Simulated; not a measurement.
# N2O6Se2Ag6, PBE: a self-consistent calculation at fixed positions

Program: an electronic-structure code (development build), plane waves with its own PAW datasets. The cell is a crystal's, with a point defect. It was generated, and needn't be a real material.

## Input

Lengths are in Å, energies in eV and positions fractional. Keys for the starting density, mixing and convergence are left out.

```yaml
crystal:
  lattice:
    - [4.166117, 2.508876, 3.722736]
    - [-4.15079, 2.447092, 3.745444]
    - [-0.045843, -4.93668, 3.72166]
  atoms:
    - { symbol: "N", position: [0.185964, 0.134522, 0.849716] }
    - { symbol: O, position: [0.848513, 0.192549, 0.141135] }
    - { symbol: O, position: [0.136149, 0.853107, 0.181124] }
    - { symbol: O, position: [0.347756, 0.638808, 0.683535] }
    - { symbol: O, position: [0.637608, 0.684233, 0.346763] }
    - { symbol: O, position: [0.682867, 0.348449, 0.637626] }
    - { symbol: Se, position: [0.000811, 0.000821, 0.996371] }
    - { symbol: Se, position: [0.501805, 0.496587, 0.498716] }
    - { symbol: Ag, position: [0.992269, 0.836587, 0.525544] }
    - { symbol: Ag, position: [0.520394, 0.984168, 0.826896] }
    - { symbol: Ag, position: [0.831634, 0.522021, 0.987096] }
    - { symbol: Ag, position: [0.010193, 0.337122, 0.485219] }
    - { symbol: Ag, position: [0.332451, 0.485778, 0.018814] }
    - { symbol: Ag, position: [0.484839, 0.022307, 0.332093] }
    - { symbol: "N", position: [0.855597, 0.846854, 0.857939] }
    - { symbol: O, position: [0.352305, 0.3564, 0.355167] }
kpoints:
  mp_grid: { grid: [3, 3, 3], shift: [0.0, 0.0, 0.0] }
magnetization:
  spin_polarized: false
scf:
  occupations: { method: fermi_dirac }
  lower_state_search: "off"
hamiltonian:
  pseudopotentials: { kind: paw }
  xc: pbe
basis:
  ecutwfc: 420
```

## Result

- Free energy: -60636.8330 eV per cell, -3789.8021 eV per atom (its zero depends on the PAW datasets)
- Energy extrapolated to zero smearing: -60636.8189 eV per cell
- Valence electrons: 192
- k-points at the start of the run: 14
- Spin: not polarised

Electrons near each atom are the smooth valence density's integral over a sphere (radii in Å: N 1.02, O 0.95, Se 1.40, Ag 1.40). The spheres may overlap, only waves up to 11 Å⁻¹ are summed, and the values aren't ionic charges.

| Atom | Electrons |
|---|---|
| N 1 | 4.99 |
| O 2 | 5.72 |
| O 3 | 5.81 |
| O 4 | 5.72 |
| O 5 | 5.72 |
| O 6 | 5.81 |
| Se 7 | 18.06 |
| Se 8 | 18.23 |
| Ag 9 | 17.96 |
| Ag 10 | 18.05 |
| Ag 11 | 18.06 |
| Ag 12 | 17.96 |
| Ag 13 | 17.96 |
| Ag 14 | 17.98 |
| N 15 | 5.17 |
| O 16 | 5.88 |

Long-wave Fourier components of the smooth valence density, as its integral over the cell times exp(-iG·r), in electrons:

| h k l | d, Å | Re | Im |
|---|---|---|---|
| 0 0 1 | 6.171 | -1.26 | -0.63 |
| 1 0 0 | 6.105 | -0.72 | 0.44 |
| 0 1 0 | 6.078 | -1.42 | -0.16 |
| 1 1 0 | 4.473 | 4.00 | 2.73 |
| 0 1 1 | 4.447 | 0.05 | 4.74 |
| 1 0 1 | 4.406 | 2.38 | 2.98 |
| 1 0 -1 | 4.277 | 12.8 | -0.04 |
| 0 1 -1 | 4.222 | 13.3 | 0.60 |
| 1 -1 0 | 4.158 | 10.2 | -1.50 |
| 1 1 1 | 3.730 | -1.34 | 0.98 |
| 1 1 -1 | 3.523 | 0.08 | -0.66 |
| 1 -1 -1 | 3.473 | 1.08 | 1.74 |
| 1 -1 1 | 3.424 | 0.78 | -0.50 |
| 0 0 2 | 3.085 | 45.7 | 19.2 |

This state isn't known to be the ground state.
